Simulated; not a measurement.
# InPtLiAl, PBE with spin-orbit coupling: a self-consistent calculation at fixed positions

Program: an electronic-structure code (development build), plane waves with its own PAW datasets. The cell is a known structure type with other elements put in, then strained and with its atoms displaced. It was generated, and needn't be a real material.

## Input

Lengths are in Å, energies in eV and positions fractional. Keys for the starting density, mixing and convergence are left out.

```yaml
crystal:
  lattice:
    - [0.127864, 3.246979, 3.31012]
    - [3.28862, 0.159471, 3.278512]
    - [3.321516, 3.248268, 0.126575]
  atoms:
    - { symbol: In, position: [0.492839, 0.53055, 0.516122] }
    - { symbol: Pt, position: [0.232992, 0.24436, 0.275603] }
    - { symbol: Li, position: [0.777231, 0.742465, 0.72502] }
    - { symbol: Al, position: [0.004091, 0.014199, 0.974897] }
kpoints:
  mp_grid: { grid: [5, 5, 5], shift: [0.5, 0.0, 0.5] }
magnetization:
  noncollinear: true
  spin_orbit: true
scf:
  occupations: { method: fermi_dirac }
hamiltonian:
  pseudopotentials: { kind: paw_fr }
  xc: pbe
basis:
  ecutwfc: 420
```

## Result

- Free energy: -18901.6317 eV per cell, -4725.4079 eV per atom (its zero depends on the PAW datasets)
- Energy extrapolated to zero smearing: -18901.6098 eV per cell
- Valence electrons: 37
- k-points at the start of the run: 63
- Spin: spinor wavefunctions, with every site's spin moment under 0.01 μB

Electrons near each atom are the smooth valence density's integral over a sphere (radii in Å: In 1.40, Pt 1.40, Li 1.40, Al 1.40). The spheres may overlap, only waves up to 11 Å⁻¹ are summed, and the values aren't ionic charges.

| Atom | Electrons |
|---|---|
| In 1 | 11.64 |
| Pt 2 | 17.07 |
| Li 3 | 2.88 |
| Al 4 | 2.03 |

Long-wave Fourier components of the smooth valence density, as its integral over the cell times exp(-iG·r), in electrons:

| h k l | d, Å | Re | Im |
|---|---|---|---|
| 1 1 1 | 3.870 | -7.45 | 13.4 |
| 0 0 1 | 3.672 | -10.2 | -9.50 |
| 1 0 0 | 3.671 | -6.13 | -11.1 |
| 0 1 0 | 3.620 | -7.31 | -9.01 |
| 0 1 1 | 3.237 | -5.06 | -1.23 |
| 1 1 0 | 3.227 | -4.80 | -2.67 |
| 1 0 1 | 3.162 | -4.80 | 0.30 |
| 1 1 2 | 2.320 | 14.8 | -3.08 |
| 1 2 1 | 2.317 | 14.7 | -2.18 |
| 2 1 1 | 2.315 | 15.1 | -0.67 |
| 1 0 -1 | 2.255 | 14.3 | 2.32 |
| 1 -1 0 | 2.208 | 14.1 | 1.45 |
| 0 1 -1 | 2.206 | 14.0 | 0.80 |
| 1 2 2 | 1.999 | -5.44 | -2.30 |

This state isn't known to be the ground state.
